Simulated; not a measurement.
# As2Li6, PBEsol: a self-consistent calculation at fixed positions

Program: an electronic-structure code (development build), plane waves with its own PAW datasets. The cell is a crystal's, with a point defect. It was generated, and needn't be a real material.

## Input

Lengths are in Å, energies in eV and positions fractional. Keys for the starting density, mixing and convergence are left out.

```yaml
crystal:
  lattice:
    - [2.144673, 3.737175, 0.011662]
    - [-2.123291, 3.72483, -0.004057]
    - [0.027984, 0.007817, 7.611519]
  atoms:
    - { symbol: As, position: [0.279891, 0.430708, 0.221826] }
    - { symbol: Li, position: [0.684719, 0.6374, 0.727845] }
    - { symbol: Li, position: [0.015583, 0.976191, 0.266042] }
    - { symbol: Li, position: [0.995893, 0.049961, 0.792216] }
    - { symbol: Li, position: [0.30074, 0.386503, 0.560328] }
    - { symbol: As, position: [0.682353, 0.544705, 0.115081] }
    - { symbol: Li, position: [0.332089, 0.341106, 0.92013] }
    - { symbol: Li, position: [0.697509, 0.693801, 0.434638] }
kpoints:
  mp_grid: { grid: [5, 5, 3], shift: [0.0, 0.5, 0.5] }
magnetization:
  spin_polarized: false
scf:
  occupations: { method: fermi_dirac }
  lower_state_search: "off"
hamiltonian:
  pseudopotentials: { kind: paw }
  xc: pbesol
basis:
  ecutwfc: 420
```

## Result

- Free energy: -10843.3274 eV per cell, -1355.4159 eV per atom (its zero depends on the PAW datasets)
- Energy extrapolated to zero smearing: -10843.2891 eV per cell
- Valence electrons: 48
- k-points at the start of the run: 38
- Spin: not polarised

Electrons near each atom are the smooth valence density's integral over a sphere (radii in Å: As 1.40, Li 1.40). The spheres may overlap, only waves up to 11 Å⁻¹ are summed, and the values aren't ionic charges.

| Atom | Electrons |
|---|---|
| As 1 | 14.53 |
| Li 2 | 2.76 |
| Li 3 | 3.40 |
| Li 4 | 2.64 |
| Li 5 | 2.78 |
| As 6 | 14.37 |
| Li 7 | 2.94 |
| Li 8 | 2.79 |

Long-wave Fourier components of the smooth valence density, as its integral over the cell times exp(-iG·r), in electrons:

| h k l | d, Å | Re | Im |
|---|---|---|---|
| 0 0 1 | 7.611 | 10.3 | -19.2 |
| 0 0 2 | 3.806 | -11.2 | -12.8 |
| 1 1 0 | 3.731 | -1.37 | -0.03 |
| 1 0 0 | 3.714 | -5.82 | -0.97 |
| 0 1 0 | 3.696 | -21.9 | -1.62 |
| 1 1 1 | 3.353 | 5.98 | -4.70 |
| 1 0 1 | 3.348 | -6.75 | 7.48 |
| 1 1 -1 | 3.348 | -1.25 | -5.59 |
| 0 1 -1 | 3.331 | -6.91 | -15.0 |
| 1 0 -1 | 3.328 | 0.68 | 0.25 |
| 0 1 1 | 3.317 | -8.92 | 13.3 |
| 1 0 2 | 2.668 | 2.00 | 12.3 |
| 1 1 2 | 2.667 | -7.42 | -6.94 |
| 1 1 -2 | 2.662 | 3.70 | -6.18 |

This state isn't known to be the ground state.
